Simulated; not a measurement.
# Ru3ErB2, r2SCAN: a self-consistent calculation at fixed positions

Program: an electronic-structure code (development build), plane waves with its own PAW datasets. The cell is a known structure type with other elements put in, at an estimated volume. It was generated, and needn't be a real material.

## Input

Lengths are in Å, energies in eV and positions fractional. Keys for the starting density, mixing and convergence are left out.

```yaml
crystal:
  lattice:
    - [2.760183, 4.780774, 0.0]
    - [-2.760183, 4.780774, 0.0]
    - [0.0, 0.0, 3.061118]
  atoms:
    - { symbol: Ru, position: [0.5, 0.5, 0.5] }
    - { symbol: Ru, position: [0.5, 0.0, 0.5] }
    - { symbol: Ru, position: [0.0, 0.5, 0.5] }
    - { symbol: Er, position: [0.0, 0.0, 0.0] }
    - { symbol: B, position: [0.3333, 0.3334, 0.0] }
    - { symbol: B, position: [0.6666, 0.6667, 0.0] }
kpoints:
  mp_grid: { grid: [4, 4, 6], shift: [0.0, 0.0, 0.5] }
magnetization:
  spin_polarized: false
scf:
  occupations: { method: gaussian, width: 0.0369 }
  lower_state_search: standard
hamiltonian:
  pseudopotentials: { kind: paw }
  xc: r2scan
basis:
  ecutwfc: 500
```

## Result

- Free energy: -30084.3110 eV per cell, -5014.0518 eV per atom (its zero depends on the PAW datasets)
- Energy extrapolated to zero smearing: -30084.3031 eV per cell
- Valence electrons: 76
- k-points at the start of the run: 21
- Spin: not polarised

Electrons near each atom are the smooth valence density's integral over a sphere (radii in Å: Ru 1.40, Er 1.40, B 1.15). The spheres may overlap, only waves up to 11 Å⁻¹ are summed, and the values aren't ionic charges.

| Atom | Electrons |
|---|---|
| Ru 1 | 15.46 |
| Ru 2 | 15.45 |
| Ru 3 | 15.45 |
| Er 4 | 20.00 |
| B 5 | 3.08 |
| B 6 | 3.08 |

Long-wave Fourier components of the smooth valence density, as its integral over the cell times exp(-iG·r), in electrons:

| h k l | d, Å | Re | Im |
|---|---|---|---|
| 0 1 0 | 4.781 | 3.03 | 0.00 |
| 1 0 0 | 4.781 | 3.03 | 0.00 |
| 1 1 0 | 4.781 | 3.02 | 0.00 |
| 0 0 1 | 3.061 | -11.9 | 0.00 |
| 1 -1 0 | 2.760 | 6.98 | 0.00 |
| 1 2 0 | 2.760 | 6.97 | 0.00 |
| 2 1 0 | 2.760 | 6.97 | 0.00 |
| 0 1 1 | 2.578 | 20.2 | 0.00 |
| 0 1 -1 | 2.578 | 20.2 | 0.00 |
| 1 0 1 | 2.578 | 20.2 | 0.00 |
| 1 0 -1 | 2.578 | 20.2 | 0.00 |
| 1 1 1 | 2.578 | 20.2 | 0.00 |
| 1 1 -1 | 2.578 | 20.2 | 0.00 |
| 0 2 0 | 2.390 | 33.8 | 0.00 |

This state isn't known to be the ground state.
